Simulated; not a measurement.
# Gd2Ir4, ωPBEh: a self-consistent calculation at fixed positions

Program: an electronic-structure code (development build), plane waves with its own PAW datasets. The cell is strained, with displaced atoms. It was generated, and needn't be a real material.

## Input

Lengths are in Å, energies in eV and positions fractional. Keys for the starting density, mixing and convergence are left out.

```yaml
crystal:
  lattice:
    - [0.022518, 3.761156, 3.7875]
    - [3.783429, 0.041539, 3.768479]
    - [3.826497, 3.785203, -0.001529]
  atoms:
    - { symbol: Gd, position: [0.030826, 0.956479, 0.978176], spin: 7.0 }
    - { symbol: Gd, position: [0.243041, 0.227321, 0.228317], spin: 7.0 }
    - { symbol: Ir, position: [0.621314, 0.576158, 0.647592], spin: 1.0 }
    - { symbol: Ir, position: [0.112332, 0.634673, 0.630525], spin: 1.0 }
    - { symbol: Ir, position: [0.620358, 0.640052, 0.129461], spin: 1.0 }
    - { symbol: Ir, position: [0.69351, 0.131071, 0.587389], spin: 1.0 }
kpoints:
  mp_grid: { grid: [3, 3, 3], shift: [0, 0, 0] }
magnetization:
  spin_polarized: true
scf:
  occupations: { method: fermi_dirac }
hamiltonian:
  pseudopotentials: { kind: paw }
  xc: wpbeh
basis:
  ecutwfc: 420
```

## Result

The hybrid ran on the mesh above. Its free energy and density were then corrected to a 4×4×4 mesh, by adding the change that a PBE run showed between the two meshes.

- Free energy: -66363.8210 eV per cell, -11060.6368 eV per atom (its zero depends on the PAW datasets)
- Valence electrons: 104
- k-points at the start of the run: 14
- Spin: collinear
- Total spin moment of the cell: about 14.1 μB

Electrons near each atom are the smooth valence density's integral over a sphere (radii in Å: Gd 1.40, Ir 1.40). The spheres may overlap, only waves up to 11 Å⁻¹ are summed, and the values aren't ionic charges. The spin moments are the program's own, from other spheres that don't overlap.

| Atom | Electrons | Spin moment, μB |
|---|---|---|
| Gd 1 | 15.83 | 7.08 |
| Gd 2 | 15.88 | 7.04 |
| Ir 3 | 16.28 | -0.11 |
| Ir 4 | 16.26 | -0.10 |
| Ir 5 | 16.20 | -0.11 |
| Ir 6 | 16.39 | -0.09 |

Long-wave Fourier components of the smooth valence density, as its integral over the cell times exp(-iG·r), in electrons:

| h k l | d, Å | Re | Im |
|---|---|---|---|
| 0 0 1 | 4.385 | -3.79 | 5.89 |
| 1 1 1 | 4.383 | -14.5 | 2.15 |
| 1 0 0 | 4.348 | 0.18 | 5.79 |
| 0 1 0 | 4.319 | -4.88 | 6.66 |
| 0 1 1 | 3.793 | -0.64 | 1.41 |
| 1 1 0 | 3.779 | 8.52 | -1.95 |
| 1 0 1 | 3.752 | -4.12 | -2.58 |
| 1 1 2 | 2.691 | 17.1 | 7.67 |
| 1 0 -1 | 2.684 | 16.0 | -9.46 |
| 1 2 1 | 2.670 | 17.5 | 4.40 |
| 2 1 1 | 2.669 | 16.1 | -4.83 |
| 0 1 -1 | 2.656 | 17.7 | 7.87 |
| 1 -1 0 | 2.645 | 17.5 | -4.27 |
| 0 1 2 | 2.298 | 17.5 | 18.4 |

This state isn't known to be the ground state.
